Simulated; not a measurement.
# NH3, BLYP: a self-consistent calculation at fixed positions

Program: an electronic-structure code (development build), plane waves with its own PAW datasets. The system is an isolated atom, molecule or cluster in a periodic box.

## Input

Lengths are in Å, energies in eV and positions fractional. Keys for the starting density, mixing and convergence are left out.

```yaml
crystal:
  lattice:
    - [13.113256, 0.0, 0.0]
    - [0.0, 12.384269, 0.0]
    - [0.0, 0.0, 13.326249]
  atoms:
    - { symbol: "N", position: [0.500951085, 0.472993298, 0.516848304] }
    - { symbol: H, position: [0.553301171, 0.527006702, 0.52784955] }
    - { symbol: H, position: [0.446698829, 0.494042013, 0.560440733] }
    - { symbol: H, position: [0.474244262, 0.48576218, 0.439559267] }
kpoints:
  mp_grid: { grid: [1, 1, 1], shift: [0.0, 0.0, 0.0] }
magnetization:
  spin_polarized: false
scf:
  occupations: { method: fixed }
  lower_state_search: "off"
hamiltonian:
  pseudopotentials: { kind: paw }
  xc: blyp
basis:
  ecutwfc: 420
```

## Result

- Free energy: -433.7728 eV per cell, -108.4432 eV per atom (its zero depends on the PAW datasets)
- Valence electrons: 8
- k-points at the start of the run: 1
- Spin: not polarised

Electrons near each atom are the smooth valence density's integral over a sphere (radii in Å: N 1.02, H 0.66). The spheres may overlap, only waves up to 11 Å⁻¹ are summed, and the values aren't ionic charges.

| Atom | Electrons |
|---|---|
| N 1 | 5.46 |
| H 2 | 1.06 |
| H 3 | 1.09 |
| H 4 | 0.83 |

Long-wave Fourier components of the smooth valence density, as its integral over the cell times exp(-iG·r), in electrons:

| h k l | d, Å | Re | Im |
|---|---|---|---|
| 0 0 1 | 13.326 | -7.67 | 0.71 |
| 1 0 0 | 13.113 | -7.71 | -0.08 |
| 0 1 0 | 12.384 | -7.66 | -0.92 |
| 1 0 1 | 9.347 | 7.40 | -0.61 |
| 1 0 -1 | 9.347 | 7.41 | 0.74 |
| 0 1 1 | 9.072 | 7.42 | 0.21 |
| 0 1 -1 | 9.072 | 7.27 | 1.56 |
| 1 1 0 | 9.004 | 7.35 | 0.98 |
| 1 -1 0 | 9.004 | 7.42 | -0.81 |
| 1 1 1 | 7.460 | -7.13 | -0.29 |
| 1 1 -1 | 7.460 | -6.99 | -1.57 |
| 1 -1 1 | 7.460 | -7.04 | 1.45 |
| 1 -1 -1 | 7.460 | -7.19 | 0.15 |
| 0 0 2 | 6.663 | 6.76 | -1.32 |

This state isn't known to be the ground state.
